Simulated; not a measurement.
# CH2, a composed functional: a self-consistent calculation at fixed positions

Program: an electronic-structure code (development build), plane waves with its own PAW datasets. The system is an isolated atom, molecule or cluster in a periodic box.

## Input

Lengths are in Å, energies in eV and positions fractional. Keys for the starting density, mixing and convergence are left out.

```yaml
crystal:
  lattice:
    - [9.777294, 0.0, 0.0]
    - [0.0, 10.374296, 0.0]
    - [0.0, 0.0, 11.137773]
  atoms:
    - { symbol: C, position: [0.477824664, 0.535901955, 0.513191973], spin: 2.0 }
    - { symbol: H, position: [0.522175336, 0.464098045, 0.575067294], spin: 0.0 }
    - { symbol: H, position: [0.485664979, 0.495721671, 0.424932706], spin: 0.0 }
kpoints:
  mp_grid: { grid: [1, 1, 1], shift: [0.0, 0.0, 0.0] }
magnetization:
  spin_polarized: true
scf:
  occupations: { method: fermi_dirac }
hamiltonian:
  pseudopotentials: { kind: paw }
  xc: { exchange: { rpbe: 0.28, pbe: 0.72 }, correlation: vwn5 }
basis:
  ecutwfc: 420
```

## Result

- Free energy: -285.8505 eV per cell, -95.2835 eV per atom (its zero depends on the PAW datasets)
- Energy extrapolated to zero smearing: -285.8505 eV per cell
- Valence electrons: 6
- k-points at the start of the run: 1
- Spin: collinear, with every site's spin moment under 0.01 μB

Electrons near each atom are the smooth valence density's integral over a sphere (radii in Å: C 1.06, H 0.66). The spheres may overlap, only waves up to 11 Å⁻¹ are summed, and the values aren't ionic charges.

| Atom | Electrons |
|---|---|
| C 1 | 3.75 |
| H 2 | 0.87 |
| H 3 | 0.91 |

Long-wave Fourier components of the smooth valence density, as its integral over the cell times exp(-iG·r), in electrons:

| h k l | d, Å | Re | Im |
|---|---|---|---|
| 0 0 1 | 11.138 | -5.55 | 0.35 |
| 0 1 0 | 10.374 | -5.55 | 0.74 |
| 1 0 0 | 9.777 | -5.64 | -0.54 |
| 0 1 1 | 7.591 | 5.12 | -1.02 |
| 0 1 -1 | 7.591 | 5.15 | -0.40 |
| 1 0 1 | 7.348 | 5.18 | 0.19 |
| 1 0 -1 | 7.348 | 5.26 | 0.84 |
| 1 1 0 | 7.115 | 5.43 | -0.19 |
| 1 -1 0 | 7.115 | 5.04 | 1.16 |
| 1 1 1 | 5.996 | -4.97 | 0.50 |
| 1 1 -1 | 5.996 | -5.08 | -0.12 |
| 1 -1 1 | 5.996 | -4.63 | -0.85 |
| 1 -1 -1 | 5.996 | -4.68 | -1.38 |
| 0 0 2 | 5.569 | 4.37 | -0.60 |

This state isn't known to be the ground state.
